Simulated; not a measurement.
# Zr2Cr4, PBE with spin-orbit coupling: a self-consistent calculation at fixed positions

Program: an electronic-structure code (development build), plane waves with its own PAW datasets. The cell matches entry 1524738 of the Crystallography Open Database, at 1.029 times its volume per atom.

## Input

Lengths are in Å, energies in eV and positions fractional. Keys for the starting density, mixing and convergence are left out.

```yaml
crystal:
  lattice:
    - [0.0, 3.642153, 3.642153]
    - [3.642153, 0.0, 3.642153]
    - [3.642153, 3.642153, 0.0]
  atoms:
    - { symbol: Zr, position: [0.0, 0.0, 0.0] }
    - { symbol: Zr, position: [0.25, 0.25, 0.25] }
    - { symbol: Cr, position: [0.625, 0.625, 0.625] }
    - { symbol: Cr, position: [0.125, 0.625, 0.625] }
    - { symbol: Cr, position: [0.625, 0.625, 0.125] }
    - { symbol: Cr, position: [0.625, 0.125, 0.625] }
kpoints:
  mp_grid: { grid: [4, 4, 4], shift: [0.0, 0.0, 0.0] }
magnetization:
  noncollinear: true
  spin_orbit: true
scf:
  occupations: { method: cold, width: 0.0127 }
hamiltonian:
  pseudopotentials: { kind: paw_fr }
  xc: pbe
basis:
  ecutwfc: 420
```

## Result

- Free energy: -21880.9558 eV per cell, -3646.8260 eV per atom (its zero depends on the PAW datasets)
- Energy extrapolated to zero smearing: -21880.9558 eV per cell
- Valence electrons: 80
- k-points at the start of the run: 8
- Spin: spinor wavefunctions, with every site's spin moment under 0.01 μB

Electrons near each atom are the smooth valence density's integral over a sphere (radii in Å: Zr 1.40, Cr 1.40). The spheres may overlap, only waves up to 11 Å⁻¹ are summed, and the values aren't ionic charges.

| Atom | Electrons |
|---|---|
| Zr 1 | 10.06 |
| Zr 2 | 10.06 |
| Cr 3 | 13.57 |
| Cr 4 | 13.57 |
| Cr 5 | 13.57 |
| Cr 6 | 13.57 |

Long-wave Fourier components of the smooth valence density, as its integral over the cell times exp(-iG·r), in electrons:

| h k l | d, Å | Re | Im |
|---|---|---|---|
| 0 0 1 | 4.206 | -7.78 | 7.78 |
| 0 1 0 | 4.206 | -7.78 | 7.78 |
| 1 0 0 | 4.206 | -7.78 | 7.78 |
| 1 1 1 | 4.206 | -7.78 | -7.78 |
| 1 2 1 | 2.575 | 9.64 | 0.00 |
| 2 1 1 | 2.575 | 9.64 | 0.00 |
| 0 1 -1 | 2.575 | 9.64 | 0.00 |
| 1 0 -1 | 2.575 | 9.64 | 0.00 |
| 1 1 2 | 2.575 | 9.64 | 0.00 |
| 1 -1 0 | 2.575 | 9.64 | 0.00 |
| 0 1 2 | 2.196 | 13.9 | 13.9 |
| 0 2 1 | 2.196 | 13.9 | 13.9 |
| 1 0 2 | 2.196 | 13.9 | 13.9 |
| 1 1 -1 | 2.196 | 13.9 | -13.9 |

This state isn't known to be the ground state.
